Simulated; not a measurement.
# Ni8Sn4V4, PBE: a self-consistent calculation at fixed positions

Program: an electronic-structure code (development build), plane waves with its own PAW datasets. The cell is a slab in vacuum. It was generated, and needn't be a real material.

## Input

Lengths are in Å, energies in eV and positions fractional. Keys for the starting density, mixing and convergence are left out.

```yaml
crystal:
  lattice:
    - [4.371156, 0.0, 0.0]
    - [-2.186207, -3.779255, 0.0]
    - [0.0, 0.0, 30.34497358]
  atoms:
    - { symbol: Ni, position: [0.456694, 0.541413, 0.33682823] }
    - { symbol: Ni, position: [0.780324, 0.191691, 0.45536512] }
    - { symbol: Ni, position: [0.134974, 0.874419, 0.5722026] }
    - { symbol: Ni, position: [0.463899, 0.53681, 0.68992562] }
    - { symbol: Ni, position: [0.804192, 0.2093, 0.28011229] }
    - { symbol: Ni, position: [0.134874, 0.876029, 0.39665205] }
    - { symbol: Ni, position: [0.464862, 0.541475, 0.51350554] }
    - { symbol: Ni, position: [0.800445, 0.2033, 0.63260666] }
    - { symbol: Sn, position: [0.116283, 0.874861, 0.30885484] }
    - { symbol: Sn, position: [0.452543, 0.548081, 0.42710583] }
    - { symbol: Sn, position: [0.799118, 0.212057, 0.54360848] }
    - { symbol: Sn, position: [0.130398, 0.874437, 0.66327298] }
    - { symbol: V, position: [0.782769, 0.197478, 0.36692442] }
    - { symbol: V, position: [0.129078, 0.86878, 0.48426371] }
    - { symbol: V, position: [0.443747, 0.534495, 0.60283686] }
    - { symbol: V, position: [0.804387, 0.203502, 0.71988771] }
kpoints:
  mp_grid: { grid: [5, 5, 1], shift: [0.0, 0.5, 0.0] }
magnetization:
  spin_polarized: false
scf:
  occupations: { method: fermi_dirac, width: 0.0258 }
  lower_state_search: "off"
hamiltonian:
  pseudopotentials: { kind: paw }
  xc: pbe
efield:
  axis: 3
  dipole_correction: true
  amplitude: -0.006
basis:
  ecutwfc: 420
```

## Result

- Free energy: -82461.0125 eV per cell, -5153.8133 eV per atom (its zero depends on the PAW datasets)
- Energy extrapolated to zero smearing: -82460.9871 eV per cell
- Valence electrons: 252
- k-points at the start of the run: 13
- Spin: not polarised

Electrons near each atom are the smooth valence density's integral over a sphere (radii in Å: Ni 1.38, Sn 1.40, V 1.40). The spheres may overlap, only waves up to 11 Å⁻¹ are summed, and the values aren't ionic charges.

| Atom | Electrons |
|---|---|
| Ni 1 | 17.62 |
| Ni 2 | 17.75 |
| Ni 3 | 17.72 |
| Ni 4 | 17.64 |
| Ni 5 | 17.33 |
| Ni 6 | 17.74 |
| Ni 7 | 17.74 |
| Ni 8 | 17.72 |
| Sn 9 | 12.37 |
| Sn 10 | 12.41 |
| Sn 11 | 12.40 |
| Sn 12 | 12.37 |
| V 13 | 11.97 |
| V 14 | 11.99 |
| V 15 | 11.97 |
| V 16 | 11.69 |

Long-wave Fourier components of the smooth valence density, as its integral over the cell times exp(-iG·r), in electrons:

| h k l | d, Å | Re | Im |
|---|---|---|---|
| 0 0 1 | 30.345 | -169 | -3.28 |
| 0 0 2 | 15.172 | 15.4 | 1.07 |
| 0 0 3 | 10.115 | 53.7 | 2.49 |
| 0 0 4 | 7.586 | -14.1 | -0.62 |
| 0 0 5 | 6.069 | -31.3 | -3.83 |
| 0 0 6 | 5.058 | 16.4 | 2.76 |
| 0 0 7 | 4.335 | 17.8 | 2.72 |
| 0 0 8 | 3.793 | -16.0 | -3.28 |
| 1 -1 0 | 3.784 | -8.01 | 13.4 |
| 1 0 0 | 3.784 | -1.12 | 10.7 |
| 0 1 0 | 3.779 | 0.80 | -12.2 |
| 1 -1 1 | 3.755 | -2.83 | 3.08 |
| 1 -1 -1 | 3.755 | 5.75 | -9.33 |
| 1 0 1 | 3.755 | 3.19 | -6.41 |

This state isn't known to be the ground state.
